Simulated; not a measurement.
# CrCl2, PBE: a self-consistent calculation at fixed positions

Program: an electronic-structure code (development build), plane waves with its own PAW datasets. The system is an isolated atom, molecule or cluster in a periodic box.

## Input

Lengths are in Å, energies in eV and positions fractional. Keys for the starting density, mixing and convergence are left out.

```yaml
crystal:
  lattice:
    - [14.198455, 0.0, 0.0]
    - [0.0, 14.198455, 0.0]
    - [0.0, 0.0, 14.198455]
  atoms:
    - { symbol: Cr, position: [0.5, 0.5, 0.5] }
    - { symbol: Cl, position: [0.5, 0.5, 0.660545557] }
    - { symbol: Cl, position: [0.5, 0.5, 0.339454443] }
kpoints:
  mp_grid: { grid: [1, 1, 1], shift: [0.0, 0.0, 0.0] }
magnetization:
  spin_polarized: false
scf:
  occupations: { method: fermi_dirac }
  lower_state_search: "off"
hamiltonian:
  pseudopotentials: { kind: paw }
  xc: pbe
basis:
  ecutwfc: 420
```

## Result

- Free energy: -5534.8223 eV per cell, -1844.9408 eV per atom (its zero depends on the PAW datasets)
- Energy extrapolated to zero smearing: -5534.5515 eV per cell
- Valence electrons: 28
- k-points at the start of the run: 1
- Spin: not polarised

Electrons near each atom are the smooth valence density's integral over a sphere (radii in Å: Cr 1.40, Cl 1.28). The spheres may overlap, only waves up to 11 Å⁻¹ are summed, and the values aren't ionic charges.

| Atom | Electrons |
|---|---|
| Cr 1 | 12.85 |
| Cl 2 | 6.14 |
| Cl 3 | 6.14 |

Long-wave Fourier components of the smooth valence density, as its integral over the cell times exp(-iG·r), in electrons:

| h k l | d, Å | Re | Im |
|---|---|---|---|
| 0 0 1 | 14.198 | -20.8 | 0.00 |
| 0 1 0 | 14.198 | -27.2 | 0.00 |
| 1 0 0 | 14.198 | -27.2 | 0.00 |
| 0 1 1 | 10.040 | 20.2 | 0.00 |
| 0 1 -1 | 10.040 | 20.2 | 0.00 |
| 1 0 1 | 10.040 | 20.2 | 0.00 |
| 1 0 -1 | 10.040 | 20.2 | 0.00 |
| 1 1 0 | 10.040 | 26.5 | 0.00 |
| 1 -1 0 | 10.040 | 26.5 | 0.00 |
| 1 1 1 | 8.197 | -19.7 | 0.00 |
| 1 1 -1 | 8.197 | -19.7 | 0.00 |
| 1 -1 1 | 8.197 | -19.7 | 0.00 |
| 1 -1 -1 | 8.197 | -19.7 | 0.00 |
| 0 0 2 | 7.099 | 7.09 | 0.00 |

This state isn't known to be the ground state.
